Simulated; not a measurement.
# I12Cs4Te2, a composed functional: a self-consistent calculation at fixed positions

Program: an electronic-structure code (development build), plane waves with its own PAW datasets. The cell is strained, with displaced atoms. It was generated, and needn't be a real material.

## Input

Lengths are in Å, energies in eV and positions fractional. Keys for the starting density, mixing and convergence are left out.

```yaml
crystal:
  lattice:
    - [-5.825988, -0.074036, 5.801163]
    - [5.782526, -0.059077, 5.757701]
    - [0.014959, 11.539585, -0.133113]
  atoms:
    - { symbol: I, position: [0.258385, 0.779857, 0.466206] }
    - { symbol: I, position: [0.759356, 0.254418, 0.029573] }
    - { symbol: I, position: [0.025029, 0.004625, 0.240393] }
    - { symbol: I, position: [0.502417, 0.503199, 0.761808] }
    - { symbol: I, position: [0.236404, 0.753587, 0.025617] }
    - { symbol: I, position: [0.730525, 0.234908, 0.488224] }
    - { symbol: I, position: [0.983092, 0.979939, 0.749319] }
    - { symbol: I, position: [0.489135, 0.487685, 0.259042] }
    - { symbol: I, position: [0.240171, 0.235899, 0.998704] }
    - { symbol: I, position: [0.761216, 0.77164, 0.47006] }
    - { symbol: I, position: [0.271915, 0.250456, 0.487908] }
    - { symbol: I, position: [0.734876, 0.757529, 0.006989] }
    - { symbol: Cs, position: [0.001114, 0.487003, 0.239294] }
    - { symbol: Cs, position: [0.499138, 0.996405, 0.747391] }
    - { symbol: Cs, position: [0.016897, 0.534355, 0.745366] }
    - { symbol: Cs, position: [0.49546, 0.007473, 0.248773] }
    - { symbol: Te, position: [0.997831, 0.016667, 0.977932] }
    - { symbol: Te, position: [0.503196, 0.499848, 0.495845] }
kpoints:
  mp_grid: { grid: [3, 3, 2], shift: [0.0, 0.5, 0.0] }
magnetization:
  spin_polarized: false
scf:
  occupations: { method: fermi_dirac, width: 0.0107 }
  lower_state_search: "off"
hamiltonian:
  pseudopotentials: { kind: paw }
  xc: { exchange: r2scan, correlation: pbesol }
basis:
  ecutwfc: 500
```

## Result

- Free energy: -127261.5142 eV per cell, -7070.0841 eV per atom (its zero depends on the PAW datasets)
- Energy extrapolated to zero smearing: -127261.5142 eV per cell
- Valence electrons: 272
- k-points at the start of the run: 10
- Spin: not polarised

Electrons near each atom are the smooth valence density's integral over a sphere (radii in Å: I 1.40, Cs 1.40, Te 1.40). The spheres may overlap, only waves up to 11 Å⁻¹ are summed, and the values aren't ionic charges.

| Atom | Electrons |
|---|---|
| I 1 | 15.09 |
| I 2 | 15.12 |
| I 3 | 15.12 |
| I 4 | 15.09 |
| I 5 | 15.11 |
| I 6 | 15.10 |
| I 7 | 15.16 |
| I 8 | 15.14 |
| I 9 | 15.15 |
| I 10 | 15.09 |
| I 11 | 15.12 |
| I 12 | 15.10 |
| Cs 13 | 6.69 |
| Cs 14 | 6.68 |
| Cs 15 | 6.68 |
| Cs 16 | 6.70 |
| Te 17 | 13.96 |
| Te 18 | 13.86 |

Long-wave Fourier components of the smooth valence density, as the integral over the cell of the density times exp(-iG·r), in electrons:

| h k l | d, Å | Re | Im |
|---|---|---|---|
| 0 0 1 | 11.537 | 1.55 | -13.6 |
| 1 0 0 | 8.221 | -2.38 | -2.15 |
| 0 1 0 | 8.159 | 8.59 | -0.15 |
| 1 0 -1 | 6.753 | 37.9 | -2.36 |
| 0 1 -1 | 6.708 | 25.7 | -1.41 |
| 1 0 1 | 6.638 | 29.8 | 1.79 |
| 0 1 1 | 6.617 | 21.6 | 0.50 |
| 1 -1 0 | 5.804 | 58.9 | -4.22 |
| 1 1 0 | 5.778 | 58.4 | 3.72 |
| 0 0 2 | 5.769 | 54.6 | 9.49 |
| 1 1 -1 | 5.215 | 5.83 | -6.15 |
| 1 -1 -1 | 5.190 | 2.71 | -0.77 |
| 1 -1 1 | 5.180 | -0.79 | 11.7 |
| 1 1 1 | 5.119 | -4.33 | -11.7 |

This state isn't known to be the ground state.
